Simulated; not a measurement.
# Er2Br2O4H4, a composed functional: a self-consistent calculation at fixed positions

Program: an electronic-structure code (development build), plane waves with its own PAW datasets. The cell is a known structure type with other elements put in, then strained and with its atoms displaced. It was generated, and needn't be a real material.

## Input

Lengths are in Å, energies in eV and positions fractional. Keys for the starting density, mixing and convergence are left out.

```yaml
crystal:
  lattice:
    - [6.076278, -0.039039, -0.015806]
    - [-0.023818, 3.758422, -0.028232]
    - [-2.457125, -0.031276, 6.250711]
  atoms:
    - { symbol: Er, position: [0.308493, 0.280077, 0.147442] }
    - { symbol: Er, position: [0.683646, 0.771439, 0.864398] }
    - { symbol: Br, position: [0.246053, 0.731903, 0.429045] }
    - { symbol: Br, position: [0.75081, 0.250773, 0.558734] }
    - { symbol: O, position: [0.092745, 0.740487, 0.906609] }
    - { symbol: O, position: [0.897855, 0.269507, 0.084487] }
    - { symbol: H, position: [0.124887, 0.727838, 0.769773] }
    - { symbol: H, position: [0.872784, 0.248065, 0.218269] }
    - { symbol: O, position: [0.559192, 0.774264, 0.146863] }
    - { symbol: O, position: [0.435625, 0.251069, 0.839789] }
    - { symbol: H, position: [0.705403, 0.71861, 0.295887] }
    - { symbol: H, position: [0.290605, 0.278518, 0.689293] }
kpoints:
  mp_grid: { grid: [3, 5, 3], shift: [0.5, 0.0, 0.0] }
magnetization:
  spin_polarized: false
scf:
  occupations: { method: fermi_dirac }
  lower_state_search: "off"
hamiltonian:
  pseudopotentials: { kind: paw }
  xc: { exchange: rpw86, correlation: lda }
basis:
  ecutwfc: 420
```

## Result

- Free energy: -32580.5479 eV per cell, -2715.0457 eV per atom (its zero depends on the PAW datasets)
- Energy extrapolated to zero smearing: -32580.0621 eV per cell
- Valence electrons: 86
- k-points at the start of the run: 23
- Spin: not polarised

Electrons near each atom are the smooth valence density's integral over a sphere (radii in Å: Er 1.40, Br 1.40, O 0.95, H 0.66). The spheres may overlap, only waves up to 11 Å⁻¹ are summed, and the values aren't ionic charges.

| Atom | Electrons |
|---|---|
| Er 1 | 19.90 |
| Er 2 | 19.91 |
| Br 3 | 6.26 |
| Br 4 | 6.21 |
| O 5 | 5.83 |
| O 6 | 5.89 |
| H 7 | 0.97 |
| H 8 | 1.07 |
| O 9 | 5.80 |
| O 10 | 5.80 |
| H 11 | 0.81 |
| H 12 | 0.84 |

Long-wave Fourier components of the smooth valence density, as its integral over the cell times exp(-iG·r), in electrons:

| h k l | d, Å | Re | Im |
|---|---|---|---|
| 0 0 1 | 6.244 | 29.8 | -0.77 |
| 1 0 0 | 5.649 | -14.8 | -0.25 |
| 1 0 -1 | 5.263 | 14.6 | 1.27 |
| 0 1 0 | 3.758 | -1.86 | 0.06 |
| 1 0 1 | 3.583 | -23.8 | 0.79 |
| 1 0 -2 | 3.294 | 23.1 | 3.38 |
| 0 1 -1 | 3.241 | 17.6 | -2.20 |
| 0 1 1 | 3.199 | -18.1 | 4.64 |
| 1 -1 0 | 3.154 | 18.1 | 5.43 |
| 0 0 2 | 3.122 | -2.89 | 0.60 |
| 1 1 0 | 3.104 | -20.3 | 4.39 |
| 1 -1 -1 | 3.063 | 14.5 | 4.67 |
| 1 1 -1 | 3.053 | -17.4 | 1.75 |
| 2 0 -1 | 3.026 | -16.5 | -2.75 |

This state isn't known to be the ground state.
